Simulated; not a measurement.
# TaBaO3, r2SCAN: a self-consistent calculation at fixed positions

Program: an electronic-structure code (development build), plane waves with its own PAW datasets. The cell is a known structure type with other elements put in, at an estimated volume. It was generated, and needn't be a real material.

## Input

Lengths are in Å, energies in eV and positions fractional. Keys for the starting density, mixing and convergence are left out.

```yaml
crystal:
  lattice:
    - [4.233316, 0.0, 0.0]
    - [0.0, 4.233316, 0.0]
    - [0.0, 0.0, 4.233316]
  atoms:
    - { symbol: Ta, position: [0.0, 0.0, 0.0] }
    - { symbol: Ba, position: [0.5, 0.5, 0.5] }
    - { symbol: O, position: [0.5, 0.0, 0.0] }
    - { symbol: O, position: [0.0, 0.5, 0.0] }
    - { symbol: O, position: [0.0, 0.0, 0.5] }
kpoints:
  mp_grid: { grid: [4, 4, 4], shift: [0.5, 0.5, 0.5] }
magnetization:
  spin_polarized: false
scf:
  occupations: { method: fermi_dirac }
  lower_state_search: "off"
hamiltonian:
  pseudopotentials: { kind: paw }
  xc: r2scan
basis:
  ecutwfc: 500
```

## Result

- Free energy: -17622.0716 eV per cell, -3524.4143 eV per atom (its zero depends on the PAW datasets)
- Energy extrapolated to zero smearing: -17622.0286 eV per cell
- Valence electrons: 41
- k-points at the start of the run: 4
- Spin: not polarised

Electrons near each atom are the smooth valence density's integral over a sphere (radii in Å: Ta 1.40, Ba 1.40, O 0.95). The spheres may overlap, only waves up to 11 Å⁻¹ are summed, and the values aren't ionic charges.

| Atom | Electrons |
|---|---|
| Ta 1 | 11.27 |
| Ba 2 | 7.35 |
| O 3 | 5.71 |
| O 4 | 5.71 |
| O 5 | 5.71 |

Long-wave Fourier components of the smooth valence density, as its integral over the cell times exp(-iG·r), in electrons:

| h k l | d, Å | Re | Im |
|---|---|---|---|
| 0 0 1 | 4.233 | 8.52 | 0.00 |
| 0 1 0 | 4.233 | 8.52 | 0.00 |
| 1 0 0 | 4.233 | 8.52 | 0.00 |
| 0 1 1 | 2.993 | 5.29 | 0.00 |
| 0 1 -1 | 2.993 | 5.29 | 0.00 |
| 1 0 1 | 2.993 | 5.29 | 0.00 |
| 1 0 -1 | 2.993 | 5.29 | 0.00 |
| 1 1 0 | 2.993 | 5.29 | 0.00 |
| 1 -1 0 | 2.993 | 5.29 | 0.00 |
| 1 1 1 | 2.444 | -8.72 | 0.00 |
| 1 1 -1 | 2.444 | -8.72 | 0.00 |
| 1 -1 1 | 2.444 | -8.72 | 0.00 |
| 1 -1 -1 | 2.444 | -8.72 | 0.00 |
| 0 0 2 | 2.117 | 14.9 | 0.00 |

This state isn't known to be the ground state.
